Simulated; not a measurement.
# PCa3Cl3Pb2O7N2F2, PBE: a self-consistent calculation at fixed positions

Program: an electronic-structure code (development build), plane waves with its own PAW datasets. The cell is a stack of two films. It was generated, and needn't be a real material.

## Input

Lengths are in Å, energies in eV and positions fractional. Keys for the starting density, mixing and convergence are left out.

```yaml
crystal:
  lattice:
    - [5.40876, -0.019842, -0.004261]
    - [-0.019362, 5.279221, 0.000245]
    - [-0.010848, 0.000639, 13.766469]
  atoms:
    - { symbol: P, position: [0.412487, 0.818014, 0.114605] }
    - { symbol: Ca, position: [0.440306, 0.367087, 0.112798] }
    - { symbol: Ca, position: [0.422397, 0.834945, 0.351694] }
    - { symbol: Ca, position: [0.930566, 0.835445, 0.118448] }
    - { symbol: Cl, position: [0.963745, 0.862792, 0.336515] }
    - { symbol: Cl, position: [0.959465, 0.325082, 0.117854] }
    - { symbol: Cl, position: [0.440677, 0.340788, 0.355897] }
    - { symbol: Pb, position: [0.628453, 0.856501, 0.804486] }
    - { symbol: Pb, position: [0.588656, 0.372523, 0.559617] }
    - { symbol: O, position: [0.112817, 0.023218, 0.805991] }
    - { symbol: O, position: [0.114758, 0.532106, 0.54843] }
    - { symbol: O, position: [0.87331, 0.377858, 0.748839] }
    - { symbol: O, position: [0.312369, 0.853856, 0.619167] }
    - { symbol: O, position: [0.303284, 0.312272, 0.740648] }
    - { symbol: O, position: [0.89413, 0.848162, 0.62817] }
    - { symbol: "N", position: [0.089195, 0.267907, 0.756024] }
    - { symbol: "N", position: [0.098512, 0.762475, 0.585363] }
    - { symbol: F, position: [0.357653, 0.63903, 0.928511] }
    - { symbol: F, position: [0.856359, 0.627354, 0.921377] }
    - { symbol: O, position: [0.633438, 0.149271, 0.914025] }
kpoints:
  mp_grid: { grid: [4, 4, 2], shift: [0.0, 0.5, 0.0] }
magnetization:
  spin_polarized: false
scf:
  occupations: { method: fermi_dirac }
  lower_state_search: "off"
hamiltonian:
  pseudopotentials: { kind: paw }
  xc: pbe
basis:
  ecutwfc: 420
```

## Result

- Free energy: -39607.7126 eV per cell, -1980.3856 eV per atom (its zero depends on the PAW datasets)
- Energy extrapolated to zero smearing: -39607.4966 eV per cell
- Valence electrons: 150
- k-points at the start of the run: 16
- Spin: not polarised

Electrons near each atom are the smooth valence density's integral over a sphere (radii in Å: P 1.39, Ca 1.40, Cl 1.28, Pb 1.40, O 0.95, N 1.02, F 0.96). The spheres may overlap, only waves up to 11 Å⁻¹ are summed, and the values aren't ionic charges.

| Atom | Electrons |
|---|---|
| P 1 | 4.48 |
| Ca 2 | 8.59 |
| Ca 3 | 8.47 |
| Ca 4 | 8.52 |
| Cl 5 | 6.26 |
| Cl 6 | 6.31 |
| Cl 7 | 6.26 |
| Pb 8 | 11.83 |
| Pb 9 | 11.66 |
| O 10 | 5.55 |
| O 11 | 5.81 |
| O 12 | 5.78 |
| O 13 | 5.77 |
| O 14 | 6.04 |
| O 15 | 5.75 |
| N 16 | 6.19 |
| N 17 | 6.03 |
| F 18 | 6.54 |
| F 19 | 6.58 |
| O 20 | 5.32 |

Long-wave Fourier components of the smooth valence density, as its integral over the cell times exp(-iG·r), in electrons:

| h k l | d, Å | Re | Im |
|---|---|---|---|
| 0 0 1 | 13.767 | 2.87 | 22.6 |
| 0 0 2 | 6.883 | -6.78 | -7.29 |
| 1 0 0 | 5.409 | -5.72 | -1.41 |
| 0 1 0 | 5.279 | -3.62 | 12.1 |
| 1 0 -1 | 5.037 | 6.86 | 4.13 |
| 1 0 1 | 5.031 | -3.30 | 14.0 |
| 0 1 1 | 4.929 | 4.68 | 0.60 |
| 0 1 -1 | 4.929 | -0.35 | -0.41 |
| 0 0 3 | 4.589 | -7.80 | -3.21 |
| 1 0 -2 | 4.256 | -1.83 | 15.4 |
| 1 0 2 | 4.250 | -10.5 | -11.8 |
| 0 1 2 | 4.189 | -24.0 | 14.8 |
| 0 1 -2 | 4.189 | -10.6 | -5.16 |
| 1 -1 0 | 3.792 | 5.17 | -6.63 |

This state isn't known to be the ground state.
